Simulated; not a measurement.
# Cu2Cl2S5Ho5, PBE: a self-consistent calculation at fixed positions

Program: an electronic-structure code (development build), plane waves with its own PAW datasets. The cell is a stack of two films. It was generated, and needn't be a real material.

## Input

Lengths are in Å, energies in eV and positions fractional. Keys for the starting density, mixing and convergence are left out.

```yaml
crystal:
  lattice:
    - [3.895099, 0.036348, -0.03023]
    - [1.979028, 3.355534, 0.001378]
    - [-0.177343, 0.111723, 22.825255]
  atoms:
    - { symbol: Cu, position: [0.047358, 0.361505, 0.230132] }
    - { symbol: Cu, position: [0.364937, 0.694627, 0.086464] }
    - { symbol: Cl, position: [0.038746, 0.390222, 0.056908] }
    - { symbol: Cl, position: [0.385075, 0.690083, 0.199871] }
    - { symbol: S, position: [0.411635, 0.93402, 0.335814] }
    - { symbol: S, position: [0.748682, 0.264255, 0.471153] }
    - { symbol: S, position: [0.065987, 0.629498, 0.606628] }
    - { symbol: S, position: [0.420633, 0.952918, 0.741066] }
    - { symbol: S, position: [0.755694, 0.255095, 0.878948] }
    - { symbol: Ho, position: [0.085567, 0.6009, 0.402076] }
    - { symbol: Ho, position: [0.420234, 0.971365, 0.536916] }
    - { symbol: Ho, position: [0.72615, 0.27819, 0.672825] }
    - { symbol: Ho, position: [0.068872, 0.644972, 0.80388] }
    - { symbol: Ho, position: [0.402495, 0.944247, 0.943754] }
kpoints:
  mp_grid: { grid: [5, 5, 1], shift: [0.0, 0.5, 0.0] }
magnetization:
  spin_polarized: false
scf:
  occupations: { method: fermi_dirac }
  lower_state_search: "off"
hamiltonian:
  pseudopotentials: { kind: paw }
  xc: pbe
basis:
  ecutwfc: 420
```

## Result

- Free energy: -76525.5053 eV per cell, -5466.1075 eV per atom (its zero depends on the PAW datasets)
- Energy extrapolated to zero smearing: -76523.8973 eV per cell
- Valence electrons: 187
- k-points at the start of the run: 13
- Spin: not polarised

Electrons near each atom are the smooth valence density's integral over a sphere (radii in Å: Cu 1.40, Cl 1.28, S 1.32, Ho 1.40). The spheres may overlap, only waves up to 11 Å⁻¹ are summed, and the values aren't ionic charges.

| Atom | Electrons |
|---|---|
| Cu 1 | 18.33 |
| Cu 2 | 18.44 |
| Cl 3 | 6.30 |
| Cl 4 | 6.29 |
| S 5 | 5.32 |
| S 6 | 5.57 |
| S 7 | 5.56 |
| S 8 | 5.59 |
| S 9 | 5.52 |
| Ho 10 | 19.02 |
| Ho 11 | 19.11 |
| Ho 12 | 19.12 |
| Ho 13 | 19.12 |
| Ho 14 | 19.05 |

Long-wave Fourier components of the smooth valence density, as its integral over the cell times exp(-iG·r), in electrons:

| h k l | d, Å | Re | Im |
|---|---|---|---|
| 0 0 1 | 22.822 | -2.93 | 7.97 |
| 0 0 2 | 11.411 | 1.72 | -3.63 |
| 0 0 3 | 7.607 | -6.70 | -4.17 |
| 0 0 4 | 5.706 | 1.38 | 6.29 |
| 0 0 5 | 4.564 | 6.10 | -8.11 |
| 0 0 6 | 3.804 | -26.0 | -16.0 |
| 1 1 0 | 3.391 | -11.5 | -13.8 |
| 1 1 -1 | 3.359 | 23.5 | -28.3 |
| 1 1 1 | 3.350 | -4.92 | -6.07 |
| 0 1 0 | 3.337 | -11.3 | 15.4 |
| 1 0 0 | 3.336 | 1.72 | -32.1 |
| 1 0 -1 | 3.310 | 12.3 | -4.62 |
| 0 1 1 | 3.307 | 1.13 | 31.6 |
| 0 1 -1 | 3.297 | -5.28 | -4.57 |

This state isn't known to be the ground state.
